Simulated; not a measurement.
# Ge4Ru4Pr4, r2SCAN: a self-consistent calculation at fixed positions

Program: an electronic-structure code (development build), plane waves with its own PAW datasets. The cell is a known structure type with other elements put in, then strained and with its atoms displaced. It was generated, and needn't be a real material.

## Input

Lengths are in Å, energies in eV and positions fractional. Keys for the starting density, mixing and convergence are left out.

```yaml
crystal:
  lattice:
    - [7.12214, -0.016657, -0.018445]
    - [-0.010425, 4.367278, 0.090033]
    - [-0.020517, 0.160014, 7.943147]
  atoms:
    - { symbol: Ge, position: [0.787803, 0.256287, 0.606554] }
    - { symbol: Ge, position: [0.706345, 0.767742, 0.105067] }
    - { symbol: Ge, position: [0.281131, 0.246276, 0.894001] }
    - { symbol: Ge, position: [0.220042, 0.750404, 0.384443] }
    - { symbol: Ru, position: [0.164942, 0.250403, 0.564117] }
    - { symbol: Ru, position: [0.346875, 0.745084, 0.069678] }
    - { symbol: Ru, position: [0.650035, 0.24215, 0.940275] }
    - { symbol: Ru, position: [0.848117, 0.751129, 0.438322] }
    - { symbol: Pr, position: [0.510122, 0.24998, 0.310456] }
    - { symbol: Pr, position: [0.998225, 0.741022, 0.794235] }
    - { symbol: Pr, position: [0.006052, 0.240828, 0.204682] }
    - { symbol: Pr, position: [0.488798, 0.76233, 0.70008] }
kpoints:
  mp_grid: { grid: [3, 4, 3], shift: [0.5, 0.5, 0.0] }
magnetization:
  spin_polarized: false
scf:
  occupations: { method: fermi_dirac, width: 0.0144 }
  lower_state_search: standard
hamiltonian:
  pseudopotentials: { kind: paw }
  xc: r2scan
basis:
  ecutwfc: 500
```

## Result

- Free energy: -68571.2578 eV per cell, -5714.2715 eV per atom (its zero depends on the PAW datasets)
- Energy extrapolated to zero smearing: -68571.2403 eV per cell
- Valence electrons: 172
- k-points at the start of the run: 18
- Spin: not polarised

Electrons near each atom are the smooth valence density's integral over a sphere (radii in Å: Ge 1.40, Ru 1.40, Pr 1.40). The spheres may overlap, only waves up to 11 Å⁻¹ are summed, and the values aren't ionic charges.

| Atom | Electrons |
|---|---|
| Ge 1 | 13.14 |
| Ge 2 | 13.18 |
| Ge 3 | 13.14 |
| Ge 4 | 13.17 |
| Ru 5 | 15.06 |
| Ru 6 | 15.11 |
| Ru 7 | 15.06 |
| Ru 8 | 15.07 |
| Pr 9 | 10.45 |
| Pr 10 | 10.43 |
| Pr 11 | 10.44 |
| Pr 12 | 10.44 |

Long-wave Fourier components of the smooth valence density, as its integral over the cell times exp(-iG·r), in electrons:

| h k l | d, Å | Re | Im |
|---|---|---|---|
| 0 0 1 | 7.938 | -0.97 | -0.88 |
| 1 0 0 | 7.122 | -1.57 | -1.57 |
| 1 0 -1 | 5.314 | -24.7 | -0.70 |
| 1 0 1 | 5.288 | -24.5 | 0.82 |
| 0 1 0 | 4.364 | 2.10 | -0.10 |
| 0 0 2 | 3.969 | 17.4 | -0.32 |
| 0 1 1 | 3.892 | 18.9 | -0.39 |
| 0 1 -1 | 3.760 | -16.1 | 1.25 |
| 1 -1 0 | 3.729 | -1.36 | 1.59 |
| 1 1 0 | 3.714 | -0.87 | 0.92 |
| 2 0 0 | 3.561 | -27.1 | -0.21 |
| 1 0 -2 | 3.474 | -15.0 | 1.63 |
| 1 0 2 | 3.460 | 11.4 | 2.41 |
| 1 -1 -1 | 3.425 | -3.22 | 2.65 |

This state isn't known to be the ground state.
